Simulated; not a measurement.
# La2Pd2K2O6, a composed functional: a self-consistent calculation at fixed positions

Program: an electronic-structure code (development build), plane waves with its own PAW datasets. The cell is strained, with displaced atoms. It was generated, and needn't be a real material.

## Input

Lengths are in Å, energies in eV and positions fractional. Keys for the starting density, mixing and convergence are left out.

```yaml
crystal:
  lattice:
    - [-0.015605, 4.055545, 0.000504]
    - [6.814005, -2.054061, -0.016542]
    - [2.052594, -0.008767, -7.299532]
  atoms:
    - { symbol: La, position: [0.651375, 0.300263, 0.917793] }
    - { symbol: La, position: [0.351334, 0.708567, 0.083811] }
    - { symbol: Pd, position: [0.995927, 0.027039, 0.212997] }
    - { symbol: Pd, position: [0.00924, 0.974525, 0.777887] }
    - { symbol: K, position: [0.350657, 0.69829, 0.578818] }
    - { symbol: K, position: [0.629979, 0.284148, 0.423873] }
    - { symbol: O, position: [0.829078, 0.661714, 0.854539] }
    - { symbol: O, position: [0.153102, 0.322545, 0.140628] }
    - { symbol: O, position: [0.515583, 0.998369, 0.793294] }
    - { symbol: O, position: [0.49357, 0.008688, 0.199021] }
    - { symbol: O, position: [0.149301, 0.297915, 0.721106] }
    - { symbol: O, position: [0.872659, 0.695722, 0.295547] }
kpoints:
  mp_grid: { grid: [5, 3, 3], shift: [0.0, 0.0, 0.5] }
magnetization:
  spin_polarized: false
scf:
  occupations: { method: fermi_dirac, width: 0.0189 }
  lower_state_search: "off"
hamiltonian:
  pseudopotentials: { kind: paw }
  xc: { exchange: { rpbe: 0.24, slater: 0.76 }, correlation: pbe }
basis:
  ecutwfc: 420
```

## Result

- Free energy: -32124.6014 eV per cell, -2677.0501 eV per atom (its zero depends on the PAW datasets)
- Energy extrapolated to zero smearing: -32124.6013 eV per cell
- Valence electrons: 112
- k-points at the start of the run: 23
- Spin: not polarised

Electrons near each atom are the smooth valence density's integral over a sphere (radii in Å: La 1.40, Pd 1.40, K 1.40, O 0.95). The spheres may overlap, only waves up to 11 Å⁻¹ are summed, and the values aren't ionic charges.

| Atom | Electrons |
|---|---|
| La 1 | 8.24 |
| La 2 | 8.19 |
| Pd 3 | 17.59 |
| Pd 4 | 17.48 |
| K 5 | 7.86 |
| K 6 | 7.85 |
| O 7 | 5.56 |
| O 8 | 5.59 |
| O 9 | 5.61 |
| O 10 | 5.63 |
| O 11 | 5.53 |
| O 12 | 5.51 |

Long-wave Fourier components of the smooth valence density, as its integral over the cell times exp(-iG·r), in electrons:

| h k l | d, Å | Re | Im |
|---|---|---|---|
| 0 0 1 | 7.295 | 16.1 | 0.58 |
| 0 1 0 | 6.548 | 25.3 | -0.85 |
| 0 1 1 | 5.708 | 4.87 | -1.35 |
| 0 1 -1 | 4.321 | 8.33 | -0.27 |
| 1 -1 0 | 3.882 | 12.9 | -0.89 |
| 1 0 0 | 3.866 | 14.4 | -0.69 |
| 0 0 2 | 3.647 | -31.2 | -1.05 |
| 0 1 2 | 3.636 | -27.6 | -2.02 |
| 1 -1 -1 | 3.548 | 2.09 | -0.27 |
| 1 0 1 | 3.535 | 6.58 | -0.16 |
| 0 2 1 | 3.348 | -0.08 | 2.03 |
| 1 -1 1 | 3.317 | 6.68 | 1.56 |
| 1 0 -1 | 3.308 | 3.99 | 0.65 |
| 0 2 0 | 3.274 | 2.91 | -2.01 |

This state isn't known to be the ground state.
